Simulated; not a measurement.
# SbNi2Lu3O6, r2SCAN: a self-consistent calculation at fixed positions

Program: an electronic-structure code (development build), plane waves with its own PAW datasets. The cell is a known structure type with other elements put in, at an estimated volume. It was generated, and needn't be a real material.

## Input

Lengths are in Å, energies in eV and positions fractional. Keys for the starting density, mixing and convergence are left out.

```yaml
crystal:
  lattice:
    - [2.801011, 4.84659, 0.0]
    - [2.801011, -4.84659, 0.0]
    - [1.878852, 0.0, -5.248864]
  atoms:
    - { symbol: Sb, position: [0.0, 0.0, 0.0] }
    - { symbol: Ni, position: [0.3337, 0.6663, 0.0] }
    - { symbol: Ni, position: [0.6663, 0.3337, 0.0] }
    - { symbol: Lu, position: [0.164, 0.836, 0.5] }
    - { symbol: Lu, position: [0.836, 0.164, 0.5] }
    - { symbol: Lu, position: [0.5, 0.5, 0.5] }
    - { symbol: O, position: [0.7632, 0.7632, 0.771] }
    - { symbol: O, position: [0.2368, 0.2368, 0.229] }
    - { symbol: O, position: [0.4083, 0.0873, 0.7717] }
    - { symbol: O, position: [0.9127, 0.5917, 0.2283] }
    - { symbol: O, position: [0.5917, 0.9127, 0.2283] }
    - { symbol: O, position: [0.0873, 0.4083, 0.7717] }
kpoints:
  mp_grid: { grid: [4, 4, 4], shift: [0.5, 0.5, 0.0] }
magnetization:
  spin_polarized: false
scf:
  occupations: { method: fermi_dirac, width: 0.0184 }
  lower_state_search: "off"
hamiltonian:
  pseudopotentials: { kind: paw }
  xc: r2scan
basis:
  ecutwfc: 500
```

## Result

- Free energy: -65835.3874 eV per cell, -5486.2823 eV per atom (its zero depends on the PAW datasets)
- Energy extrapolated to zero smearing: -65835.3808 eV per cell
- Valence electrons: 162
- k-points at the start of the run: 22
- Spin: not polarised

Electrons near each atom are the smooth valence density's integral over a sphere (radii in Å: Sb 1.40, Ni 1.38, Lu 1.40, O 0.95). The spheres may overlap, only waves up to 11 Å⁻¹ are summed, and the values aren't ionic charges.

| Atom | Electrons |
|---|---|
| Sb 1 | 13.39 |
| Ni 2 | 17.48 |
| Ni 3 | 17.48 |
| Lu 4 | 23.11 |
| Lu 5 | 23.11 |
| Lu 6 | 23.14 |
| O 7 | 5.74 |
| O 8 | 5.74 |
| O 9 | 5.72 |
| O 10 | 5.72 |
| O 11 | 5.72 |
| O 12 | 5.72 |

Long-wave Fourier components of the smooth valence density, as its integral over the cell times exp(-iG·r), in electrons:

| h k l | d, Å | Re | Im |
|---|---|---|---|
| 0 0 1 | 5.249 | -15.6 | 0.00 |
| 1 -1 0 | 4.847 | -1.43 | 0.00 |
| 0 1 0 | 4.633 | -2.78 | 0.00 |
| 1 0 0 | 4.633 | -2.78 | 0.00 |
| 0 1 1 | 4.133 | -4.34 | 0.00 |
| 1 0 1 | 4.133 | -4.34 | 0.00 |
| 1 -1 1 | 3.561 | -5.63 | 0.00 |
| 1 -1 -1 | 3.561 | -5.63 | 0.00 |
| 0 1 -1 | 3.054 | -6.01 | 0.00 |
| 1 0 -1 | 3.054 | -6.01 | 0.00 |
| 1 1 1 | 2.759 | -18.8 | 0.00 |
| 1 -2 0 | 2.755 | -13.9 | 0.00 |
| 2 -1 0 | 2.755 | -13.9 | 0.00 |
| 0 1 2 | 2.644 | -5.16 | 0.00 |

This state isn't known to be the ground state.
